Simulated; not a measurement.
# Al4Eu2Ge2Ni, r2SCAN: a self-consistent calculation at fixed positions

Program: an electronic-structure code (development build), plane waves with its own PAW datasets. The cell is a known structure type with other elements put in, at an estimated volume. It was generated, and needn't be a real material.

## Input

Lengths are in Å, energies in eV and positions fractional. Keys for the starting density, mixing and convergence are left out.

```yaml
crystal:
  lattice:
    - [0.0, 4.239423, 0.0]
    - [4.239423, 0.0, 0.0]
    - [2.119712, 2.119712, -9.917057]
  atoms:
    - { symbol: Al, position: [0.0672, 0.5672, 0.8656] }
    - { symbol: Al, position: [0.5672, 0.0672, 0.8656] }
    - { symbol: Al, position: [0.9328, 0.4328, 0.1344] }
    - { symbol: Al, position: [0.4328, 0.9328, 0.1344] }
    - { symbol: Eu, position: [0.1864, 0.1864, 0.6272] }
    - { symbol: Eu, position: [0.8136, 0.8136, 0.3728] }
    - { symbol: Ge, position: [0.3383, 0.3383, 0.3234] }
    - { symbol: Ge, position: [0.6617, 0.6617, 0.6766] }
    - { symbol: Ni, position: [0.0, 0.0, 0.0] }
kpoints:
  mp_grid: { grid: [4, 4, 2], shift: [0.5, 0.5, 0.0] }
magnetization:
  spin_polarized: false
scf:
  occupations: { method: fermi_dirac }
  lower_state_search: standard
hamiltonian:
  pseudopotentials: { kind: paw }
  xc: r2scan
basis:
  ecutwfc: 500
```

## Result

- Free energy: -34164.2170 eV per cell, -3796.0241 eV per atom (its zero depends on the PAW datasets)
- Energy extrapolated to zero smearing: -34164.0784 eV per cell
- Valence electrons: 92
- k-points at the start of the run: 16 (the crystal's symmetry wasn't imposed)
- Spin: not polarised

Electrons near each atom are the smooth valence density's integral over a sphere (radii in Å: Al 1.40, Eu 1.40, Ge 1.40, Ni 1.38). The spheres may overlap, only waves up to 11 Å⁻¹ are summed, and the values aren't ionic charges.

| Atom | Electrons |
|---|---|
| Al 1 | 2.11 |
| Al 2 | 2.10 |
| Al 3 | 2.10 |
| Al 4 | 2.11 |
| Eu 5 | 14.78 |
| Eu 6 | 14.78 |
| Ge 7 | 13.07 |
| Ge 8 | 13.07 |
| Ni 9 | 17.99 |

Long-wave Fourier components of the smooth valence density, as its integral over the cell times exp(-iG·r), in electrons:

| h k l | d, Å | Re | Im |
|---|---|---|---|
| 0 0 1 | 9.917 | -9.77 | 0.00 |
| 0 0 2 | 4.958 | 0.18 | 0.00 |
| 0 1 1 | 4.146 | 13.1 | 0.00 |
| 1 0 1 | 4.146 | 13.1 | 0.00 |
| 0 1 0 | 4.146 | 13.1 | 0.01 |
| 1 0 0 | 4.146 | 13.1 | -0.01 |
| 0 1 2 | 3.569 | 15.4 | 0.01 |
| 1 0 2 | 3.569 | 15.4 | -0.01 |
| 0 1 -1 | 3.569 | 15.4 | -0.01 |
| 1 0 -1 | 3.569 | 15.4 | 0.01 |
| 0 0 3 | 3.306 | 47.7 | 0.00 |
| 1 -1 0 | 2.998 | 50.2 | 0.00 |
| 1 1 1 | 2.998 | 50.2 | 0.00 |
| 0 1 3 | 2.897 | 23.4 | -0.01 |

This state isn't known to be the ground state.
